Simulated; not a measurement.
# Ba2WNiO6, r2SCAN: a self-consistent calculation at fixed positions

Program: an electronic-structure code (development build), plane waves with its own PAW datasets. The cell matches entry 1541639 of the Crystallography Open Database, at 0.980 times its volume per atom.

## Input

Lengths are in Å, energies in eV and positions fractional. Keys for the starting density, mixing and convergence are left out.

```yaml
crystal:
  lattice:
    - [0.0, 4.00495438, 4.00495438]
    - [4.00495438, 0.0, 4.00495438]
    - [4.00495438, 4.00495438, 0.0]
  atoms:
    - { symbol: Ba, position: [0.25, 0.25, 0.25], spin: 0.0 }
    - { symbol: Ba, position: [0.75, 0.75, 0.75], spin: 0.0 }
    - { symbol: W, position: [0.0, 0.0, 0.0], spin: 1.0 }
    - { symbol: Ni, position: [0.5, 0.5, 0.5], spin: 2.0 }
    - { symbol: O, position: [0.753, 0.247, 0.247], spin: 0.0 }
    - { symbol: O, position: [0.247, 0.753, 0.247], spin: 0.0 }
    - { symbol: O, position: [0.247, 0.753, 0.753], spin: 0.0 }
    - { symbol: O, position: [0.753, 0.247, 0.753], spin: 0.0 }
    - { symbol: O, position: [0.247, 0.247, 0.753], spin: 0.0 }
    - { symbol: O, position: [0.753, 0.753, 0.247], spin: 0.0 }
kpoints:
  mp_grid: { grid: [4, 4, 4], shift: [0.0, 0.0, 0.0] }
magnetization:
  spin_polarized: true
scf:
  occupations: { method: fermi_dirac }
hamiltonian:
  pseudopotentials: { kind: paw }
  xc: r2scan
basis:
  ecutwfc: 500
```

## Result

- Free energy: -31593.2497 eV per cell, -3159.3250 eV per atom (its zero depends on the PAW datasets)
- Energy extrapolated to zero smearing: -31593.2497 eV per cell
- Valence electrons: 88
- k-points at the start of the run: 8
- Spin: collinear
- Total spin moment of the cell: about 2.0 μB

Electrons near each atom are the smooth valence density's integral over a sphere (radii in Å: Ba 1.40, W 1.40, Ni 1.38, O 0.95). The spheres may overlap, only waves up to 11 Å⁻¹ are summed, and the values aren't ionic charges. The spin moments are the program's own, from other spheres that don't overlap.

| Atom | Electrons | Spin moment, μB |
|---|---|---|
| Ba 1 | 7.40 | 0.00 |
| Ba 2 | 7.40 | 0.00 |
| W 3 | 12.99 | 0.02 |
| Ni 4 | 17.79 | 1.67 |
| O 5 | 5.76 | 0.05 |
| O 6 | 5.76 | 0.05 |
| O 7 | 5.76 | 0.05 |
| O 8 | 5.76 | 0.05 |
| O 9 | 5.76 | 0.05 |
| O 10 | 5.76 | 0.05 |

Long-wave Fourier components of the smooth valence density, as its integral over the cell times exp(-iG·r), in electrons:

| h k l | d, Å | Re | Im |
|---|---|---|---|
| 0 0 1 | 4.625 | -4.91 | 0.00 |
| 0 1 0 | 4.625 | -4.91 | 0.00 |
| 1 0 0 | 4.625 | -4.91 | 0.00 |
| 1 1 1 | 4.625 | -4.91 | 0.00 |
| 0 1 1 | 4.005 | 24.0 | 0.00 |
| 1 0 1 | 4.005 | 24.0 | 0.00 |
| 1 1 0 | 4.005 | 24.0 | 0.00 |
| 0 1 -1 | 2.832 | 17.1 | 0.00 |
| 1 0 -1 | 2.832 | 17.1 | 0.00 |
| 1 1 2 | 2.832 | 17.1 | 0.00 |
| 1 2 1 | 2.832 | 17.1 | 0.00 |
| 1 -1 0 | 2.832 | 17.1 | 0.00 |
| 2 1 1 | 2.832 | 17.1 | 0.00 |
| 0 1 2 | 2.415 | -6.75 | 0.00 |

This state isn't known to be the ground state.
